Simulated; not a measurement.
# Na2MgC2O6, PBE: a self-consistent calculation at fixed positions

Program: an electronic-structure code (development build), plane waves with its own PAW datasets. The cell is strained, with displaced atoms. It was generated, and needn't be a real material.

## Input

Lengths are in Å, energies in eV and positions fractional. Keys for the starting density, mixing and convergence are left out.

```yaml
crystal:
  lattice:
    - [2.5767, 4.255958, -0.023941]
    - [-2.539179, 4.234295, 0.04426]
    - [-0.087989, -2.817098, 5.589704]
  atoms:
    - { symbol: Na, position: [0.200754, 0.196415, 0.60165] }
    - { symbol: Na, position: [0.796168, 0.795616, 0.391975] }
    - { symbol: Mg, position: [0.003508, 0.000308, 0.999486] }
    - { symbol: C, position: [0.593202, 0.587274, 0.771599] }
    - { symbol: C, position: [0.412214, 0.410007, 0.22492] }
    - { symbol: O, position: [0.799509, 0.298384, 0.766523] }
    - { symbol: O, position: [0.667708, 0.798879, 0.760378] }
    - { symbol: O, position: [0.302217, 0.670452, 0.768794] }
    - { symbol: O, position: [0.200728, 0.694755, 0.22742] }
    - { symbol: O, position: [0.328098, 0.199878, 0.231138] }
    - { symbol: O, position: [0.699344, 0.335895, 0.232077] }
kpoints:
  mp_grid: { grid: [4, 4, 3], shift: [0.0, 0.5, 0.5] }
magnetization:
  spin_polarized: false
scf:
  occupations: { method: fermi_dirac }
  lower_state_search: "off"
hamiltonian:
  pseudopotentials: { kind: paw }
  xc: pbe
basis:
  ecutwfc: 420
```

## Result

- Free energy: -8808.8890 eV per cell, -800.8081 eV per atom (its zero depends on the PAW datasets)
- Energy extrapolated to zero smearing: -8808.8890 eV per cell
- Valence electrons: 72
- k-points at the start of the run: 24
- Spin: not polarised

Electrons near each atom are the smooth valence density's integral over a sphere (radii in Å: Na 1.40, Mg 1.40, C 1.06, O 0.95). The spheres may overlap, only waves up to 11 Å⁻¹ are summed, and the values aren't ionic charges.

| Atom | Electrons |
|---|---|
| Na 1 | 8.32 |
| Na 2 | 8.33 |
| Mg 3 | 9.38 |
| C 4 | 5.79 |
| C 5 | 5.83 |
| O 6 | 5.95 |
| O 7 | 5.97 |
| O 8 | 5.95 |
| O 9 | 5.96 |
| O 10 | 5.97 |
| O 11 | 5.98 |

Long-wave Fourier components of the smooth valence density, as the integral over the cell of the density times exp(-iG·r), in electrons:

| h k l | d, Å | Re | Im |
|---|---|---|---|
| 0 0 1 | 5.595 | 0.69 | -0.16 |
| 0 1 0 | 4.250 | 2.69 | 0.11 |
| 1 0 0 | 4.233 | 2.71 | -0.13 |
| 1 1 -1 | 4.111 | 3.17 | -0.13 |
| 1 0 -1 | 3.929 | 6.48 | -0.43 |
| 0 1 -1 | 3.832 | 5.90 | -0.49 |
| 1 1 0 | 3.795 | 6.10 | -0.87 |
| 0 1 1 | 3.064 | 0.55 | 0.43 |
| 1 0 1 | 3.005 | 0.91 | -0.53 |
| 1 1 -2 | 2.977 | 1.02 | -0.17 |
| 0 0 2 | 2.797 | -18.7 | -0.63 |
| 1 0 -2 | 2.695 | 28.3 | -0.90 |
| 1 1 1 | 2.639 | 28.3 | 0.83 |
| 0 1 -2 | 2.629 | 27.7 | -0.33 |

This state isn't known to be the ground state.
